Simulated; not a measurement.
# Cl4Li4, PBE: a self-consistent calculation at fixed positions

Program: an electronic-structure code (development build), plane waves with its own PAW datasets. The cell is a crystal's, with a point defect. It was generated, and needn't be a real material.

## Input

Lengths are in Å, energies in eV and positions fractional. Keys for the starting density, mixing and convergence are left out.

```yaml
crystal:
  lattice:
    - [-5.171496, 0.033728, 0.005252]
    - [-0.005252, -0.08383, 5.516864]
    - [2.549394, 4.932973, 2.671976]
  atoms:
    - { symbol: Cl, position: [0.998591, 0.018642, 0.982981] }
    - { symbol: Li, position: [0.529144, 0.529039, 0.020422] }
    - { symbol: Li, position: [0.736569, 0.750694, 0.461891] }
    - { symbol: Li, position: [0.220146, 0.24809, 0.460267] }
    - { symbol: Li, position: [0.75588, 0.263022, 0.540189] }
    - { symbol: Cl, position: [0.266932, 0.755662, 0.500633] }
    - { symbol: Cl, position: [0.971161, 0.542568, 0.970589] }
    - { symbol: Cl, position: [0.422438, 0.98705, 0.014034] }
kpoints:
  mp_grid: { grid: [4, 4, 4], shift: [0.0, 0.5, 0.0] }
magnetization:
  spin_polarized: true
scf:
  occupations: { method: gaussian, width: 0.0148 }
hamiltonian:
  pseudopotentials: { kind: paw }
  xc: pbe
total_charge: -1
basis:
  ecutwfc: 420
```

## Result

- Free energy: -5136.3849 eV per cell, -642.0481 eV per atom (its zero depends on the PAW datasets)
- Energy extrapolated to zero smearing: -5136.3845 eV per cell
- Valence electrons: 41
- k-points at the start of the run: 32
- Spin: collinear
- Total spin moment of the cell: about -0.5 μB

Electrons near each atom are the smooth valence density's integral over a sphere (radii in Å: Cl 1.28, Li 1.40). The spheres may overlap, only waves up to 11 Å⁻¹ are summed, and the values aren't ionic charges. The spin moments are the program's own, from other spheres that don't overlap.

| Atom | Electrons | Spin moment, μB |
|---|---|---|
| Cl 1 | 6.50 | -0.01 |
| Li 2 | 2.68 | -0.03 |
| Li 3 | 2.79 | -0.01 |
| Li 4 | 2.57 | -0.02 |
| Li 5 | 2.89 | -0.05 |
| Cl 6 | 6.29 | -0.01 |
| Cl 7 | 6.33 | -0.02 |
| Cl 8 | 6.41 | -0.02 |

Long-wave Fourier components of the smooth valence density, as its integral over the cell times exp(-iG·r), in electrons:

| h k l | d, Å | Re | Im |
|---|---|---|---|
| 0 0 1 | 4.990 | 6.54 | 0.22 |
| 0 1 0 | 4.893 | 3.26 | 4.79 |
| 0 1 1 | 4.763 | 3.63 | -2.13 |
| 1 0 0 | 4.617 | 3.41 | -3.79 |
| 1 0 -1 | 4.566 | 4.68 | -0.20 |
| 1 1 0 | 3.776 | 0.68 | -4.76 |
| 1 -1 -1 | 3.768 | 0.75 | -2.13 |
| 1 -1 0 | 3.054 | -3.08 | -1.74 |
| 1 1 -1 | 3.029 | -2.84 | -2.52 |
| 1 1 1 | 2.994 | -3.44 | -0.18 |
| 1 -1 -2 | 2.962 | -2.90 | -3.97 |
| 0 1 -1 | 2.889 | 1.43 | -0.35 |
| 1 0 1 | 2.815 | 1.40 | 2.44 |
| 0 1 2 | 2.809 | 0.91 | 2.26 |

This state isn't known to be the ground state.
